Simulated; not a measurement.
# Mg2Te2, a composed functional: a self-consistent calculation at fixed positions

Program: an electronic-structure code (development build), plane waves with its own PAW datasets. The cell is a slab in vacuum. It was generated, and needn't be a real material.

## Input

Lengths are in Å, energies in eV and positions fractional. Keys for the starting density, mixing and convergence are left out.

```yaml
crystal:
  lattice:
    - [4.613182, 0.0, 0.0]
    - [2.371662, -4.031037, 0.0]
    - [0.0, 0.0, 21.73319088]
  atoms:
    - { symbol: Mg, position: [0.69129, 0.650449, 0.60889314] }
    - { symbol: Mg, position: [0.340722, 0.333283, 0.43909137] }
    - { symbol: Te, position: [0.668984, 0.662515, 0.39110686] }
    - { symbol: Te, position: [0.361887, 0.317865, 0.56402253] }
kpoints:
  mp_grid: { grid: [5, 5, 1], shift: [0.0, 0.0, 0.0] }
magnetization:
  spin_polarized: false
scf:
  occupations: { method: fermi_dirac }
  lower_state_search: "off"
hamiltonian:
  pseudopotentials: { kind: paw }
  xc: { exchange: r2scan, correlation: pbesol }
efield:
  axis: 3
  dipole_correction: true
  amplitude: 0.106
basis:
  ecutwfc: 500
```

## Result

- Free energy: -17868.0539 eV per cell, -4467.0135 eV per atom (its zero depends on the PAW datasets)
- Energy extrapolated to zero smearing: -17868.0337 eV per cell
- Valence electrons: 52
- k-points at the start of the run: 13
- Spin: not polarised

Electrons near each atom are the smooth valence density's integral over a sphere (radii in Å: Mg 1.40, Te 1.40). The spheres may overlap, only waves up to 11 Å⁻¹ are summed, and the values aren't ionic charges.

| Atom | Electrons |
|---|---|
| Mg 1 | 8.70 |
| Mg 2 | 8.81 |
| Te 3 | 14.12 |
| Te 4 | 14.21 |

Long-wave Fourier components of the smooth valence density, as its integral over the cell times exp(-iG·r), in electrons:

| h k l | d, Å | Re | Im |
|---|---|---|---|
| 0 0 1 | 21.733 | -43.7 | -1.38 |
| 0 0 2 | 10.867 | 22.5 | 1.34 |
| 0 0 3 | 7.244 | 2.00 | 0.43 |
| 0 0 4 | 5.433 | -20.4 | -2.88 |
| 0 0 5 | 4.347 | 27.6 | 4.38 |
| 1 1 0 | 4.032 | -18.6 | 0.83 |
| 0 1 0 | 4.031 | -19.4 | -1.17 |
| 1 0 0 | 3.976 | -20.2 | 1.93 |
| 1 1 1 | 3.964 | 11.7 | -2.86 |
| 1 1 -1 | 3.964 | 19.4 | -3.48 |
| 0 1 1 | 3.963 | 20.2 | 3.95 |
| 0 1 -1 | 3.963 | 12.3 | 2.89 |
| 1 0 1 | 3.911 | 20.1 | 1.16 |
| 1 0 -1 | 3.911 | 14.4 | 0.33 |

This state isn't known to be the ground state.
